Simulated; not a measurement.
# SnTaRh2, r2SCAN: a self-consistent calculation at fixed positions

Program: an electronic-structure code (development build), plane waves with its own PAW datasets. The cell is a known structure type with other elements put in, then strained and with its atoms displaced. It was generated, and needn't be a real material.

## Input

Lengths are in Å, energies in eV and positions fractional. Keys for the starting density, mixing and convergence are left out.

```yaml
crystal:
  lattice:
    - [0.019974, 3.114278, 3.096923]
    - [3.206748, 0.085672, 3.031225]
    - [3.191084, 3.032916, 0.101335]
  atoms:
    - { symbol: Sn, position: [0.49484, 0.508738, 0.487817] }
    - { symbol: Ta, position: [0.988564, 0.98319, 0.015461] }
    - { symbol: Rh, position: [0.258318, 0.270195, 0.239692] }
    - { symbol: Rh, position: [0.717131, 0.742294, 0.784962] }
kpoints:
  mp_grid: { grid: [5, 5, 5], shift: [0.0, 0.5, 0.5] }
magnetization:
  spin_polarized: false
scf:
  occupations: { method: fermi_dirac }
  lower_state_search: "off"
hamiltonian:
  pseudopotentials: { kind: paw }
  xc: r2scan
basis:
  ecutwfc: 500
```

## Result

- Free energy: -28814.2621 eV per cell, -7203.5655 eV per atom (its zero depends on the PAW datasets)
- Energy extrapolated to zero smearing: -28814.2117 eV per cell
- Valence electrons: 61
- k-points at the start of the run: 63
- Spin: not polarised

Electrons near each atom are the smooth valence density's integral over a sphere (radii in Å: Sn 1.40, Ta 1.40, Rh 1.40). The spheres may overlap, only waves up to 11 Å⁻¹ are summed, and the values aren't ionic charges.

| Atom | Electrons |
|---|---|
| Sn 1 | 12.81 |
| Ta 2 | 11.45 |
| Rh 3 | 16.82 |
| Rh 4 | 16.83 |

Long-wave Fourier components of the smooth valence density, as its integral over the cell times exp(-iG·r), in electrons:

| h k l | d, Å | Re | Im |
|---|---|---|---|
| 1 1 1 | 3.632 | 0.37 | 0.06 |
| 1 0 0 | 3.602 | -4.68 | 0.02 |
| 0 1 0 | 3.493 | -3.66 | 1.42 |
| 0 0 1 | 3.470 | 1.91 | -1.71 |
| 0 1 1 | 3.189 | -6.82 | 2.91 |
| 1 0 1 | 3.027 | -6.96 | 0.74 |
| 1 1 0 | 3.010 | -6.47 | 0.19 |
| 1 2 1 | 2.201 | 25.1 | -0.45 |
| 1 1 2 | 2.196 | 25.1 | -1.10 |
| 2 1 1 | 2.196 | 24.9 | 1.69 |
| 1 -1 0 | 2.195 | 25.1 | 2.15 |
| 1 0 -1 | 2.176 | 24.2 | 2.67 |
| 0 1 -1 | 2.078 | 22.8 | 0.55 |
| 1 2 2 | 1.920 | -2.01 | -0.05 |

This state isn't known to be the ground state.
